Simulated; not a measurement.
# BaAlSH, PBE: a self-consistent calculation at fixed positions

Program: an electronic-structure code (development build), plane waves with its own PAW datasets. The cell is a known structure type with other elements put in, then strained and with its atoms displaced. It was generated, and needn't be a real material.

## Input

Lengths are in Å, energies in eV and positions fractional. Keys for the starting density, mixing and convergence are left out.

```yaml
crystal:
  lattice:
    - [2.136116, 3.909972, -0.080698]
    - [-2.265796, 3.984843, -0.013183]
    - [-0.081054, -0.065071, 5.366333]
  atoms:
    - { symbol: Ba, position: [0.003768, 0.005739, 0.010043] }
    - { symbol: Al, position: [0.663261, 0.683807, 0.532175] }
    - { symbol: S, position: [0.325892, 0.339698, 0.46135] }
    - { symbol: H, position: [0.672524, 0.684295, 0.878007] }
kpoints:
  mp_grid: { grid: [5, 5, 4], shift: [0.5, 0.0, 0.5] }
magnetization:
  spin_polarized: false
scf:
  occupations: { method: fermi_dirac }
  lower_state_search: "off"
hamiltonian:
  pseudopotentials: { kind: paw }
  xc: pbe
basis:
  ecutwfc: 420
```

## Result

- Free energy: -7407.4229 eV per cell, -1851.8557 eV per atom (its zero depends on the PAW datasets)
- Energy extrapolated to zero smearing: -7407.4076 eV per cell
- Valence electrons: 20
- k-points at the start of the run: 50
- Spin: not polarised

Electrons near each atom are the smooth valence density's integral over a sphere (radii in Å: Ba 1.40, Al 1.40, S 1.32, H 0.66). The spheres may overlap, only waves up to 11 Å⁻¹ are summed, and the values aren't ionic charges.

| Atom | Electrons |
|---|---|
| Ba 1 | 7.35 |
| Al 2 | 1.94 |
| S 3 | 5.23 |
| H 4 | 0.65 |

Long-wave Fourier components of the smooth valence density, as its integral over the cell times exp(-iG·r), in electrons:

| h k l | d, Å | Re | Im |
|---|---|---|---|
| 0 0 1 | 5.363 | 1.04 | -0.66 |
| 1 1 0 | 3.945 | 1.99 | 1.29 |
| 0 1 0 | 3.899 | 2.24 | -1.50 |
| 1 0 0 | 3.788 | 2.23 | -1.68 |
| 1 1 -1 | 3.216 | 4.22 | -2.42 |
| 0 1 1 | 3.177 | 4.15 | 2.16 |
| 1 0 -1 | 3.152 | 6.16 | 2.63 |
| 1 1 1 | 3.141 | 6.03 | -2.86 |
| 0 1 -1 | 3.131 | 6.22 | 2.33 |
| 1 0 1 | 3.039 | 3.61 | 2.18 |
| 0 0 2 | 2.682 | 4.64 | 1.23 |
| 1 2 0 | 2.292 | 3.74 | -0.36 |
| 1 1 -2 | 2.244 | 1.12 | 1.69 |
| 1 0 -2 | 2.230 | 1.20 | -0.29 |

This state isn't known to be the ground state.
